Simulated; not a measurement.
# ScCu, a composed functional: a self-consistent calculation at fixed positions

Program: an electronic-structure code (development build), plane waves with its own PAW datasets. The cell is a known structure type with other elements put in, at an estimated volume. It was generated, and needn't be a real material.

## Input

Lengths are in Å, energies in eV and positions fractional. Keys for the starting density, mixing and convergence are left out.

```yaml
crystal:
  lattice:
    - [0.0, 2.398772, 2.398772]
    - [2.398772, 0.0, 2.398772]
    - [2.398772, 2.398772, 0.0]
  atoms:
    - { symbol: Sc, position: [0.5, 0.5, 0.5] }
    - { symbol: Cu, position: [0.0, 0.0, 0.0] }
kpoints:
  mp_grid: { grid: [4, 4, 4], shift: [0, 0, 0] }
magnetization:
  spin_polarized: false
scf:
  occupations: { method: fermi_dirac }
hamiltonian:
  pseudopotentials: { kind: paw }
  xc: { exchange: pbe, correlation: pbe, exx: { coeff: 0.238 } }
basis:
  ecutwfc: 420
```

## Result

The hybrid ran on the mesh above. Its free energy and density were then corrected to a 6×6×6 mesh, by adding the change that a PBE run showed between the two meshes.

- Free energy: -8758.8679 eV per cell, -4379.4339 eV per atom (its zero depends on the PAW datasets)
- Valence electrons: 30
- k-points at the start of the run: 8
- Spin: not polarised

Electrons near each atom are the smooth valence density's integral over a sphere (radii in Å: Sc 1.40, Cu 1.40). The spheres may overlap, only waves up to 11 Å⁻¹ are summed, and the values aren't ionic charges.

| Atom | Electrons |
|---|---|
| Sc 1 | 10.05 |
| Cu 2 | 19.13 |

Long-wave Fourier components of the smooth valence density, as its integral over the cell times exp(-iG·r), in electrons:

| h k l | d, Å | Re | Im |
|---|---|---|---|
| 0 0 1 | 2.770 | 8.17 | 0.00 |
| 0 1 0 | 2.770 | 8.17 | 0.00 |
| 1 0 0 | 2.770 | 8.17 | 0.00 |
| 1 1 1 | 2.770 | 8.17 | 0.00 |
| 0 1 1 | 2.399 | 17.9 | 0.00 |
| 1 0 1 | 2.399 | 17.9 | 0.00 |
| 1 1 0 | 2.399 | 17.9 | 0.00 |
| 1 2 1 | 1.696 | 12.9 | 0.00 |
| 2 1 1 | 1.696 | 12.9 | 0.00 |
| 0 1 -1 | 1.696 | 12.9 | 0.00 |
| 1 0 -1 | 1.696 | 12.9 | 0.00 |
| 1 1 2 | 1.696 | 12.9 | 0.00 |
| 1 -1 0 | 1.696 | 12.9 | 0.00 |
| 0 1 2 | 1.446 | 6.00 | 0.00 |

This state isn't known to be the ground state.
